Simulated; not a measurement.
# KReS2O8, PBE: a self-consistent calculation at fixed positions

Program: an electronic-structure code (development build), plane waves with its own PAW datasets. The cell is a slab in vacuum. It was generated, and needn't be a real material.

## Input

Lengths are in Å, energies in eV and positions fractional. Keys for the starting density, mixing and convergence are left out.

```yaml
crystal:
  lattice:
    - [4.617731, 0.0, 0.0]
    - [-2.727424, -8.752505, 0.0]
    - [0.0, 0.0, 13.474372]
  atoms:
    - { symbol: K, position: [0.680606, 0.147602, 0.225828] }
    - { symbol: Re, position: [0.866388, 0.560456, 0.08539] }
    - { symbol: S, position: [0.516534, 0.839651, 0.102854] }
    - { symbol: S, position: [0.251445, 0.277061, 0.077955] }
    - { symbol: O, position: [0.592834, 0.011767, 0.051217] }
    - { symbol: O, position: [0.12865, 0.097135, 0.131739] }
    - { symbol: O, position: [0.162576, 0.766498, 0.120232] }
    - { symbol: O, position: [0.695332, 0.838592, 0.212712] }
    - { symbol: O, position: [0.643669, 0.720092, 0.045101] }
    - { symbol: O, position: [0.997561, 0.471582, 0.233845] }
    - { symbol: O, position: [0.461707, 0.412138, 0.133594] }
    - { symbol: O, position: [0.937458, 0.344201, 0.050144] }
kpoints:
  mp_grid: { grid: [4, 2, 1], shift: [0.5, 0.5, 0.0] }
magnetization:
  spin_polarized: false
scf:
  occupations: { method: fermi_dirac }
  lower_state_search: "off"
hamiltonian:
  pseudopotentials: { kind: paw }
  xc: pbe
basis:
  ecutwfc: 420
```

## Result

- Free energy: -18735.2069 eV per cell, -1561.2672 eV per atom (its zero depends on the PAW datasets)
- Energy extrapolated to zero smearing: -18735.0598 eV per cell
- Valence electrons: 84
- k-points at the start of the run: 4
- Spin: not polarised

Electrons near each atom are the smooth valence density's integral over a sphere (radii in Å: K 1.40, Re 1.40, S 1.32, O 0.95). The spheres may overlap, only waves up to 11 Å⁻¹ are summed, and the values aren't ionic charges.

| Atom | Electrons |
|---|---|
| K 1 | 7.86 |
| Re 2 | 13.28 |
| S 3 | 7.58 |
| S 4 | 6.70 |
| O 5 | 5.57 |
| O 6 | 5.53 |
| O 7 | 5.79 |
| O 8 | 5.56 |
| O 9 | 5.79 |
| O 10 | 5.27 |
| O 11 | 5.86 |
| O 12 | 5.58 |

Long-wave Fourier components of the smooth valence density, as its integral over the cell times exp(-iG·r), in electrons:

| h k l | d, Å | Re | Im |
|---|---|---|---|
| 0 0 1 | 13.474 | 54.4 | -51.9 |
| 0 1 0 | 8.752 | -6.56 | 1.59 |
| 0 1 1 | 7.340 | -6.73 | 5.82 |
| 0 1 -1 | 7.340 | -5.87 | 1.05 |
| 0 0 2 | 6.737 | 5.15 | -52.7 |
| 0 1 2 | 5.339 | -1.81 | 9.31 |
| 0 1 -2 | 5.339 | -8.31 | -0.93 |
| 1 -1 0 | 4.514 | -8.39 | 2.25 |
| 0 0 3 | 4.492 | -11.6 | -25.7 |
| 1 0 0 | 4.409 | 2.75 | 15.2 |
| 0 2 0 | 4.376 | 0.98 | 0.38 |
| 1 -1 1 | 4.280 | -0.68 | 5.38 |
| 1 -1 -1 | 4.280 | -3.72 | -7.05 |
| 1 0 1 | 4.190 | 10.4 | 5.48 |

This state isn't known to be the ground state.
